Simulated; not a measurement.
# SmIr3B2, a composed functional: a self-consistent calculation at fixed positions

Program: an electronic-structure code (development build), plane waves with its own PAW datasets. The cell is a known structure type with other elements put in, at an estimated volume. It was generated, and needn't be a real material.

## Input

Lengths are in Å, energies in eV and positions fractional. Keys for the starting density, mixing and convergence are left out.

```yaml
crystal:
  lattice:
    - [5.532229, 0.0, 0.0]
    - [-2.766114, 4.791052, 0.0]
    - [0.0, 0.0, 3.109945]
  atoms:
    - { symbol: Sm, position: [0.0, 0.0, 0.0] }
    - { symbol: Ir, position: [0.5, 0.0, 0.5] }
    - { symbol: Ir, position: [0.5, 0.5, 0.5] }
    - { symbol: Ir, position: [0.0, 0.5, 0.5] }
    - { symbol: B, position: [0.3333, 0.6667, 0.0] }
    - { symbol: B, position: [0.6666, 0.3333, 0.0] }
kpoints:
  mp_grid: { grid: [4, 4, 6], shift: [0.0, 0.0, 0.5] }
magnetization:
  spin_polarized: false
scf:
  occupations: { method: gaussian, width: 0.0636 }
  lower_state_search: standard
hamiltonian:
  pseudopotentials: { kind: paw }
  xc: { exchange: r2scan, correlation: pbe }
basis:
  ecutwfc: 500
```

## Result

- Free energy: -44409.4726 eV per cell, -7401.5788 eV per atom (its zero depends on the PAW datasets)
- Energy extrapolated to zero smearing: -44409.4598 eV per cell
- Valence electrons: 73
- k-points at the start of the run: 48 (the crystal's symmetry wasn't imposed)
- Spin: not polarised

Electrons near each atom are the smooth valence density's integral over a sphere (radii in Å: Sm 1.40, Ir 1.40, B 1.15). The spheres may overlap, only waves up to 11 Å⁻¹ are summed, and the values aren't ionic charges.

| Atom | Electrons |
|---|---|
| Sm 1 | 13.79 |
| Ir 2 | 16.30 |
| Ir 3 | 16.30 |
| Ir 4 | 16.30 |
| B 5 | 3.13 |
| B 6 | 3.13 |

Long-wave Fourier components of the smooth valence density, as its integral over the cell times exp(-iG·r), in electrons:

| h k l | d, Å | Re | Im |
|---|---|---|---|
| 0 1 0 | 4.791 | -3.65 | 0.00 |
| 1 0 0 | 4.791 | -3.66 | 0.00 |
| 1 -1 0 | 4.791 | -3.66 | 0.00 |
| 0 0 1 | 3.110 | -19.1 | 0.00 |
| 1 1 0 | 2.766 | 0.94 | 0.00 |
| 1 -2 0 | 2.766 | 0.94 | 0.00 |
| 2 -1 0 | 2.766 | 0.94 | 0.00 |
| 0 1 1 | 2.609 | 14.9 | 0.00 |
| 0 1 -1 | 2.609 | 14.9 | 0.00 |
| 1 0 1 | 2.609 | 14.9 | 0.00 |
| 1 0 -1 | 2.609 | 14.9 | 0.00 |
| 1 -1 1 | 2.609 | 14.9 | 0.00 |
| 1 -1 -1 | 2.609 | 14.9 | 0.00 |
| 0 2 0 | 2.396 | 28.6 | 0.00 |

This state isn't known to be the ground state.
